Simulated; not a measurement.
# TiO3Er, PBE0: a self-consistent calculation at fixed positions

Program: an electronic-structure code (development build), plane waves with its own PAW datasets. The cell is a known structure type with other elements put in, at an estimated volume. It was generated, and needn't be a real material.

## Input

Lengths are in Å, energies in eV and positions fractional. Keys for the starting density, mixing and convergence are left out.

```yaml
crystal:
  lattice:
    - [3.743103, 0.0, 0.0]
    - [0.0, 3.743103, 0.0]
    - [0.0, 0.0, 3.743103]
  atoms:
    - { symbol: Ti, position: [0.5, 0.5, 0.5], spin: 1.0 }
    - { symbol: O, position: [0.5, 0.5, 0.0] }
    - { symbol: O, position: [0.0, 0.5, 0.5] }
    - { symbol: O, position: [0.5, 0.0, 0.5] }
    - { symbol: Er, position: [0.0, 0.0, 0.0], spin: 3.0 }
kpoints:
  mp_grid: { grid: [3, 3, 3], shift: [0, 0, 0] }
magnetization:
  spin_polarized: true
scf:
  occupations: { method: fermi_dirac }
hamiltonian:
  pseudopotentials: { kind: paw }
  xc: pbe0
basis:
  ecutwfc: 420
```

## Result

The hybrid ran on the mesh above. Its free energy and density were then corrected to a 5×5×5 mesh, by adding the change that a PBE run showed between the two meshes.

- Free energy: -16293.9294 eV per cell, -3258.7859 eV per atom (its zero depends on the PAW datasets)
- Valence electrons: 52
- Spin: collinear
- Total spin moment of the cell: about 2.5 μB

Electrons near each atom are the smooth valence density's integral over a sphere (radii in Å: Ti 1.40, O 0.95, Er 1.40). The spheres may overlap, only waves up to 11 Å⁻¹ are summed, and the values aren't ionic charges. The spin moments are the program's own, from other spheres that don't overlap.

| Atom | Electrons | Spin moment, μB |
|---|---|---|
| Ti 1 | 13.07 | 0.06 |
| O 2 | 5.88 | -0.01 |
| O 3 | 5.88 | -0.01 |
| O 4 | 5.88 | -0.01 |
| Er 5 | 19.82 | 2.57 |

Long-wave Fourier components of the smooth valence density, as the integral over the cell of the density times exp(-iG·r), in electrons:

| h k l | d, Å | Re | Im |
|---|---|---|---|
| 0 0 1 | 3.743 | 2.90 | 0.00 |
| 0 1 0 | 3.743 | 2.89 | 0.00 |
| 1 0 0 | 3.743 | 2.88 | 0.00 |
| 0 1 1 | 2.647 | 15.7 | 0.00 |
| 0 1 -1 | 2.647 | 15.7 | 0.00 |
| 1 0 1 | 2.647 | 15.7 | 0.00 |
| 1 0 -1 | 2.647 | 15.6 | 0.00 |
| 1 1 0 | 2.647 | 15.6 | 0.00 |
| 1 -1 0 | 2.647 | 15.6 | 0.00 |
| 1 1 1 | 2.161 | 16.1 | 0.00 |
| 1 1 -1 | 2.161 | 16.1 | 0.00 |
| 1 -1 1 | 2.161 | 16.1 | 0.00 |
| 1 -1 -1 | 2.161 | 16.1 | 0.00 |
| 0 0 2 | 1.872 | 22.2 | 0.00 |

This state isn't known to be the ground state. The atoms' spin moments are those before the correction to the finer mesh. A hybrid can settle in a wrong state on a partly filled d or f shell, so these values are doubtful.
